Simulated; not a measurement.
# SiOC2H6, r2SCAN: a self-consistent calculation at fixed positions

Program: an electronic-structure code (development build), plane waves with its own PAW datasets. The system is an isolated atom, molecule or cluster in a periodic box.

## Input

Lengths are in Å, energies in eV and positions fractional. Keys for the starting density, mixing and convergence are left out.

```yaml
crystal:
  lattice:
    - [12.069399, 0.0, 0.0]
    - [0.0, 12.069399, 0.0]
    - [0.0, 0.0, 12.069399]
  atoms:
    - { symbol: Si, position: [0.5, 0.5, 0.5] }
    - { symbol: O, position: [0.613021849, 0.5, 0.546431276] }
    - { symbol: C, position: [0.427159183, 0.626163997, 0.559848465] }
    - { symbol: H, position: [0.429573522, 0.621982237, 0.650030324] }
    - { symbol: H, position: [0.469215656, 0.70098067, 0.531745042] }
    - { symbol: H, position: [0.341337806, 0.627150359, 0.531745042] }
    - { symbol: C, position: [0.427159183, 0.373836003, 0.559848465] }
    - { symbol: H, position: [0.429573522, 0.378017763, 0.650030324] }
    - { symbol: H, position: [0.341337806, 0.372849641, 0.531745042] }
    - { symbol: H, position: [0.469215656, 0.29901933, 0.531745042] }
kpoints:
  mp_grid: { grid: [1, 1, 1], shift: [0.0, 0.0, 0.0] }
magnetization:
  spin_polarized: false
scf:
  occupations: { method: gaussian, width: 0.1018 }
  lower_state_search: "off"
hamiltonian:
  pseudopotentials: { kind: paw }
  xc: r2scan
basis:
  ecutwfc: 500
```

## Result

- Free energy: -1805.8466 eV per cell, -180.5847 eV per atom (its zero depends on the PAW datasets)
- Energy extrapolated to zero smearing: -1805.8466 eV per cell
- Valence electrons: 24
- k-points at the start of the run: 1
- Spin: not polarised

Electrons near each atom are the smooth valence density's integral over a sphere (radii in Å: Si 1.40, O 0.95, C 1.06, H 0.66). The spheres may overlap, only waves up to 11 Å⁻¹ are summed, and the values aren't ionic charges.

| Atom | Electrons |
|---|---|
| Si 1 | 5.36 |
| O 2 | 5.79 |
| C 3 | 4.49 |
| H 4 | 0.86 |
| H 5 | 0.87 |
| H 6 | 0.88 |
| C 7 | 4.49 |
| H 8 | 0.86 |
| H 9 | 0.88 |
| H 10 | 0.87 |

Long-wave Fourier components of the smooth valence density, as its integral over the cell times exp(-iG·r), in electrons:

| h k l | d, Å | Re | Im |
|---|---|---|---|
| 0 0 1 | 12.069 | -21.6 | 7.05 |
| 0 1 0 | 12.069 | -18.4 | 0.00 |
| 1 0 0 | 12.069 | -19.7 | -2.10 |
| 0 1 1 | 8.534 | 16.6 | -5.24 |
| 0 1 -1 | 8.534 | 16.6 | 5.24 |
| 1 0 1 | 8.534 | 18.7 | -4.20 |
| 1 0 -1 | 8.534 | 16.6 | 7.41 |
| 1 1 0 | 8.534 | 14.9 | 0.05 |
| 1 -1 0 | 8.534 | 14.9 | 0.05 |
| 1 1 1 | 6.968 | -13.8 | 4.46 |
| 1 1 -1 | 6.968 | -13.0 | -4.05 |
| 1 -1 1 | 6.968 | -13.8 | 4.46 |
| 1 -1 -1 | 6.968 | -13.0 | -4.05 |
| 0 0 2 | 6.035 | 15.6 | -11.3 |

This state isn't known to be the ground state.
